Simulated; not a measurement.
# Nb2Ru2, PBE: a self-consistent calculation at fixed positions

Program: an electronic-structure code (development build), plane waves with its own PAW datasets. The cell is strained, with displaced atoms. It was generated, and needn't be a real material.

## Input

Lengths are in Å, energies in eV and positions fractional. Keys for the starting density, mixing and convergence are left out.

```yaml
crystal:
  lattice:
    - [5.722113, 0.070702, 0.026683]
    - [0.035351, 3.00079, -0.00707]
    - [0.015032, -0.007966, 3.531398]
  atoms:
    - { symbol: Nb, position: [0.0058, 0.003112, 0.008217] }
    - { symbol: Nb, position: [0.492297, 0.002789, 0.995535] }
    - { symbol: Ru, position: [0.246254, 0.467179, 0.488535] }
    - { symbol: Ru, position: [0.741221, 0.524908, 0.473261] }
kpoints:
  mp_grid: { grid: [3, 6, 5], shift: [0.5, 0.5, 0.0] }
magnetization:
  spin_polarized: false
scf:
  occupations: { method: fermi_dirac }
  lower_state_search: "off"
hamiltonian:
  pseudopotentials: { kind: paw }
  xc: pbe
basis:
  ecutwfc: 420
```

## Result

- Free energy: -20862.2982 eV per cell, -5215.5746 eV per atom (its zero depends on the PAW datasets)
- Energy extrapolated to zero smearing: -20862.2092 eV per cell
- Valence electrons: 58
- k-points at the start of the run: 45
- Spin: not polarised

Electrons near each atom are the smooth valence density's integral over a sphere (radii in Å: Nb 1.40, Ru 1.40). The spheres may overlap, only waves up to 11 Å⁻¹ are summed, and the values aren't ionic charges.

| Atom | Electrons |
|---|---|
| Nb 1 | 11.63 |
| Nb 2 | 11.66 |
| Ru 3 | 15.52 |
| Ru 4 | 15.42 |

Long-wave Fourier components of the smooth valence density, as its integral over the cell times exp(-iG·r), in electrons:

| h k l | d, Å | Re | Im |
|---|---|---|---|
| 1 0 0 | 5.721 | -0.43 | -0.92 |
| 0 0 1 | 3.531 | -5.93 | -2.86 |
| 1 0 1 | 3.017 | 1.22 | -0.93 |
| 0 1 0 | 3.000 | -5.42 | -0.74 |
| 1 0 -1 | 2.993 | -0.63 | 0.01 |
| 2 0 0 | 2.860 | -5.65 | -1.31 |
| 1 1 0 | 2.684 | -2.88 | -0.70 |
| 1 -1 0 | 2.631 | 3.35 | -0.42 |
| 0 1 -1 | 2.292 | 23.2 | -1.38 |
| 0 1 1 | 2.281 | 23.1 | 1.74 |
| 2 0 1 | 2.232 | 22.2 | 2.69 |
| 2 0 -1 | 2.213 | 22.2 | -0.35 |
| 1 1 -1 | 2.137 | 2.70 | -0.19 |
| 1 1 1 | 2.137 | 1.45 | -0.43 |

This state isn't known to be the ground state.
